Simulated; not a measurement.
# Mo8Ho4, a composed functional: a self-consistent calculation at fixed positions

Program: an electronic-structure code (development build), plane waves with its own PAW datasets. The cell is a known structure type with other elements put in, at an estimated volume. It was generated, and needn't be a real material.

## Input

Lengths are in Å, energies in eV and positions fractional. Keys for the starting density, mixing and convergence are left out.

```yaml
crystal:
  lattice:
    - [0.0, 4.03820355, 0.0]
    - [4.03820355, 0.0, 0.0]
    - [2.01910128, 2.01910128, -12.69848258]
  atoms:
    - { symbol: Mo, position: [0.25, 0.25, 0.5] }
    - { symbol: Mo, position: [0.0, 0.5, 0.0] }
    - { symbol: Mo, position: [0.5, 0.0, 0.0] }
    - { symbol: Mo, position: [0.75, 0.75, 0.5] }
    - { symbol: Mo, position: [0.414, 0.414, 0.172] }
    - { symbol: Mo, position: [0.164, 0.664, 0.672] }
    - { symbol: Mo, position: [0.336, 0.836, 0.328] }
    - { symbol: Mo, position: [0.586, 0.586, 0.828] }
    - { symbol: Ho, position: [0.074, 0.074, 0.852] }
    - { symbol: Ho, position: [0.824, 0.324, 0.352] }
    - { symbol: Ho, position: [0.676, 0.176, 0.648] }
    - { symbol: Ho, position: [0.926, 0.926, 0.148] }
kpoints:
  mp_grid: { grid: [5, 5, 2], shift: [0.5, 0.5, 0.5] }
magnetization:
  spin_polarized: false
scf:
  occupations: { method: cold, width: 0.0124 }
  lower_state_search: "off"
hamiltonian:
  pseudopotentials: { kind: paw }
  xc: { exchange: { rpw86: 0.77, b88: 0.23 }, correlation: pbesol }
basis:
  ecutwfc: 420
```

## Result

- Free energy: -85534.2282 eV per cell, -7127.8524 eV per atom (its zero depends on the PAW datasets)
- Energy extrapolated to zero smearing: -85534.2280 eV per cell
- Valence electrons: 196
- k-points at the start of the run: 15
- Spin: not polarised

Electrons near each atom are the smooth valence density's integral over a sphere (radii in Å: Mo 1.40, Ho 1.40). The spheres may overlap, only waves up to 11 Å⁻¹ are summed, and the values aren't ionic charges.

| Atom | Electrons |
|---|---|
| Mo 1 | 12.86 |
| Mo 2 | 12.86 |
| Mo 3 | 12.86 |
| Mo 4 | 12.86 |
| Mo 5 | 12.75 |
| Mo 6 | 12.75 |
| Mo 7 | 12.75 |
| Mo 8 | 12.75 |
| Ho 9 | 19.55 |
| Ho 10 | 19.55 |
| Ho 11 | 19.55 |
| Ho 12 | 19.55 |

Long-wave Fourier components of the smooth valence density, as its integral over the cell times exp(-iG·r), in electrons:

| h k l | d, Å | Re | Im |
|---|---|---|---|
| 0 0 2 | 6.349 | 0.15 | 0.00 |
| 0 1 0 | 3.988 | 11.9 | -11.9 |
| 0 1 1 | 3.988 | 11.9 | 11.9 |
| 1 0 0 | 3.988 | 11.9 | 11.9 |
| 1 0 1 | 3.988 | 11.9 | -11.9 |
| 0 1 2 | 3.645 | 6.36 | -6.36 |
| 0 1 -1 | 3.645 | 6.36 | 6.36 |
| 1 0 2 | 3.645 | 6.36 | 6.36 |
| 1 0 -1 | 3.645 | 6.36 | -6.36 |
| 0 0 4 | 3.175 | -27.2 | 0.00 |
| 0 1 3 | 3.161 | -4.47 | -4.47 |
| 1 0 3 | 3.161 | -4.47 | 4.47 |
| 0 1 -2 | 3.161 | -4.47 | 4.47 |
| 1 0 -2 | 3.161 | -4.47 | -4.47 |

This state isn't known to be the ground state.
